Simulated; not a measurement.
# CdSnNa2S4, r2SCAN: a self-consistent calculation at fixed positions

Program: an electronic-structure code (development build), plane waves with its own PAW datasets. The cell is strained, with displaced atoms. It was generated, and needn't be a real material.

## Input

Lengths are in Å, energies in eV and positions fractional. Keys for the starting density, mixing and convergence are left out.

```yaml
crystal:
  lattice:
    - [4.667573, 4.831297, -0.002855]
    - [4.677261, -4.840842, 0.083302]
    - [4.63904, 0.037981, -4.693224]
  atoms:
    - { symbol: Cd, position: [0.017465, 0.988215, 0.47602] }
    - { symbol: Sn, position: [0.243252, 0.744599, 0.003719] }
    - { symbol: Na, position: [0.80463, 0.200526, 0.993382] }
    - { symbol: Na, position: [0.532538, 0.46381, 0.507955] }
    - { symbol: S, position: [0.624843, 0.858372, 0.971803] }
    - { symbol: S, position: [0.136457, 0.370998, 0.037059] }
    - { symbol: S, position: [0.317145, 0.072279, 0.554502] }
    - { symbol: S, position: [0.89839, 0.665911, 0.459542] }
kpoints:
  mp_grid: { grid: [4, 3, 4], shift: [0.5, 0.5, 0.5] }
magnetization:
  spin_polarized: false
scf:
  occupations: { method: fermi_dirac }
  lower_state_search: "off"
hamiltonian:
  pseudopotentials: { kind: paw }
  xc: r2scan
basis:
  ecutwfc: 500
```

## Result

- Free energy: -20914.3637 eV per cell, -2614.2955 eV per atom (its zero depends on the PAW datasets)
- Energy extrapolated to zero smearing: -20914.3637 eV per cell
- Valence electrons: 76
- k-points at the start of the run: 24
- Spin: not polarised

Electrons near each atom are the smooth valence density's integral over a sphere (radii in Å: Cd 1.40, Sn 1.40, Na 1.40, S 1.32). The spheres may overlap, only waves up to 11 Å⁻¹ are summed, and the values aren't ionic charges.

| Atom | Electrons |
|---|---|
| Cd 1 | 18.87 |
| Sn 2 | 12.17 |
| Na 3 | 8.23 |
| Na 4 | 8.28 |
| S 5 | 5.28 |
| S 6 | 5.36 |
| S 7 | 5.34 |
| S 8 | 5.39 |

Long-wave Fourier components of the smooth valence density, as the integral over the cell of the density times exp(-iG·r), in electrons:

| h k l | d, Å | Re | Im |
|---|---|---|---|
| 0 1 0 | 5.545 | 13.3 | 5.68 |
| 1 0 1 | 5.479 | -8.54 | -8.27 |
| 1 0 0 | 5.473 | 14.2 | -5.94 |
| 0 1 1 | 5.422 | -8.16 | 3.05 |
| 1 -1 0 | 4.835 | 8.06 | -1.67 |
| 0 0 1 | 4.732 | -5.61 | -1.91 |
| 1 1 1 | 4.672 | -5.94 | -0.22 |
| 1 -1 1 | 3.413 | -34.6 | 20.3 |
| 0 2 1 | 3.363 | -35.2 | 0.56 |
| 2 0 1 | 3.357 | -34.4 | -4.52 |
| 1 -1 -1 | 3.352 | -34.4 | 23.7 |
| 1 1 0 | 3.351 | 25.3 | -0.87 |
| 1 1 2 | 3.299 | 24.5 | 3.60 |
| 1 -2 0 | 2.921 | 1.20 | 3.36 |

This state isn't known to be the ground state.
